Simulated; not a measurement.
# As2Th, r2SCANh: a self-consistent calculation at fixed positions

Program: an electronic-structure code (development build), plane waves with its own PAW datasets. The cell is a known structure type with other elements put in, then strained and with its atoms displaced. It was generated, and needn't be a real material.

## Input

Lengths are in Å, energies in eV and positions fractional. Keys for the starting density, mixing and convergence are left out.

```yaml
crystal:
  lattice:
    - [0.021941, 3.31871, 3.302916]
    - [3.345535, 0.066548, 3.258309]
    - [3.422754, 3.351322, -0.010671]
  atoms:
    - { symbol: As, position: [0.248251, 0.260415, 0.225747] }
    - { symbol: As, position: [0.709017, 0.748909, 0.743961] }
    - { symbol: Th, position: [0.940655, 0.022497, 0.031309] }
kpoints:
  mp_grid: { grid: [3, 3, 3], shift: [0, 0, 0] }
magnetization:
  spin_polarized: false
scf:
  occupations: { method: fermi_dirac }
hamiltonian:
  pseudopotentials: { kind: paw }
  xc: r2scanh
basis:
  ecutwfc: 500
```

## Result

The hybrid ran on the mesh above. Its free energy and density were then corrected to a 5×5×5 mesh, by adding the change that an r2SCAN run showed between the two meshes.

- Free energy: -22973.0110 eV per cell, -7657.6703 eV per atom (its zero depends on the PAW datasets)
- Valence electrons: 42
- k-points at the start of the run: 14
- Spin: not polarised

Electrons near each atom are the smooth valence density's integral over a sphere (radii in Å: As 1.40, Th 1.40). The spheres may overlap, only waves up to 11 Å⁻¹ are summed, and the values aren't ionic charges.

| Atom | Electrons |
|---|---|
| As 1 | 14.29 |
| As 2 | 14.28 |
| Th 3 | 8.73 |

Long-wave Fourier components of the smooth valence density, as its integral over the cell times exp(-iG·r), in electrons:

| h k l | d, Å | Re | Im |
|---|---|---|---|
| 0 0 1 | 3.878 | 7.03 | -1.09 |
| 1 1 1 | 3.862 | 8.12 | 0.64 |
| 1 0 0 | 3.829 | 2.48 | 1.76 |
| 0 1 0 | 3.761 | 4.67 | -0.79 |
| 0 1 1 | 3.372 | -17.2 | -3.09 |
| 1 0 1 | 3.300 | -16.4 | -4.07 |
| 1 1 0 | 3.285 | -16.6 | -1.14 |
| 1 1 2 | 2.395 | 18.4 | 4.59 |
| 1 0 -1 | 2.373 | 18.3 | 1.75 |
| 2 1 1 | 2.341 | 17.2 | 6.13 |
| 1 2 1 | 2.333 | 18.2 | 2.59 |
| 1 -1 0 | 2.324 | 17.8 | 3.60 |
| 0 1 -1 | 2.316 | 18.2 | -1.93 |
| 0 1 2 | 2.049 | -0.15 | -0.73 |

This state isn't known to be the ground state.
